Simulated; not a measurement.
# FeO3Ba, a composed functional: a self-consistent calculation at fixed positions

Program: an electronic-structure code (development build), plane waves with its own PAW datasets. The cell is strained, with displaced atoms. It was generated, and needn't be a real material.

## Input

Lengths are in Å, energies in eV and positions fractional. Keys for the starting density, mixing and convergence are left out.

```yaml
crystal:
  lattice:
    - [3.929525, -0.013729, 0.012994]
    - [-0.013729, 3.958222, -0.004045]
    - [0.012994, -0.004045, 3.943239]
  atoms:
    - { symbol: Fe, position: [0.51586, 0.515874, 0.487845], spin: 4.0 }
    - { symbol: O, position: [0.457503, 0.514356, 0.991371] }
    - { symbol: O, position: [0.019847, 0.502861, 0.509156] }
    - { symbol: O, position: [0.504271, 0.028165, 0.512988] }
    - { symbol: Ba, position: [0.012916, 0.98143, 0.986919] }
kpoints:
  mp_grid: { grid: [3, 3, 3], shift: [0, 0, 0] }
magnetization:
  spin_polarized: true
scf:
  occupations: { method: cold, width: 0.0175 }
hamiltonian:
  pseudopotentials: { kind: paw }
  xc:
    exchange: pbe
    correlation: pbe
    exx: { coeff: 0.197, omega: 0.239 }
basis:
  ecutwfc: 420
```

## Result

The hybrid ran on the mesh above. Its free energy and density were then corrected to a 5×5×5 mesh, by adding the change that a PBE run showed between the two meshes.

- Free energy: -12136.2163 eV per cell, -2427.2433 eV per atom (its zero depends on the PAW datasets)
- Valence electrons: 44
- k-points at the start of the run: 14
- Spin: collinear
- Total spin moment of the cell: about 4.0 μB

Electrons near each atom are the smooth valence density's integral over a sphere (radii in Å: Fe 1.40, O 0.95, Ba 1.40). The spheres may overlap, only waves up to 11 Å⁻¹ are summed, and the values aren't ionic charges. The spin moments are the program's own, from other spheres that don't overlap.

| Atom | Electrons | Spin moment, μB |
|---|---|---|
| Fe 1 | 16.06 | 3.44 |
| O 2 | 5.68 | 0.05 |
| O 3 | 5.68 | 0.06 |
| O 4 | 5.68 | 0.05 |
| Ba 5 | 7.47 | 0.01 |

Long-wave Fourier components of the smooth valence density, as the integral over the cell of the density times exp(-iG·r), in electrons:

| h k l | d, Å | Re | Im |
|---|---|---|---|
| 0 1 0 | 3.958 | -12.5 | 1.50 |
| 0 0 1 | 3.943 | -12.5 | 0.46 |
| 1 0 0 | 3.929 | -12.3 | -1.03 |
| 1 -1 0 | 2.798 | 9.08 | 0.72 |
| 0 1 -1 | 2.796 | 9.23 | -0.57 |
| 1 0 1 | 2.793 | 9.58 | -1.29 |
| 0 1 1 | 2.791 | 9.39 | 1.28 |
| 1 1 0 | 2.779 | 9.13 | 0.23 |
| 1 0 -1 | 2.774 | 9.16 | -2.72 |
| 1 -1 1 | 2.289 | 2.82 | 0.19 |
| 1 -1 -1 | 2.276 | 2.79 | 1.97 |
| 1 1 1 | 2.275 | 2.83 | 0.44 |
| 1 1 -1 | 2.268 | 3.33 | 2.15 |
| 0 2 0 | 1.979 | 17.6 | -3.12 |

This state isn't known to be the ground state. The atoms' spin moments are those before the correction to the finer mesh. A hybrid can settle in a wrong state on a partly filled d or f shell, so these values are doubtful.
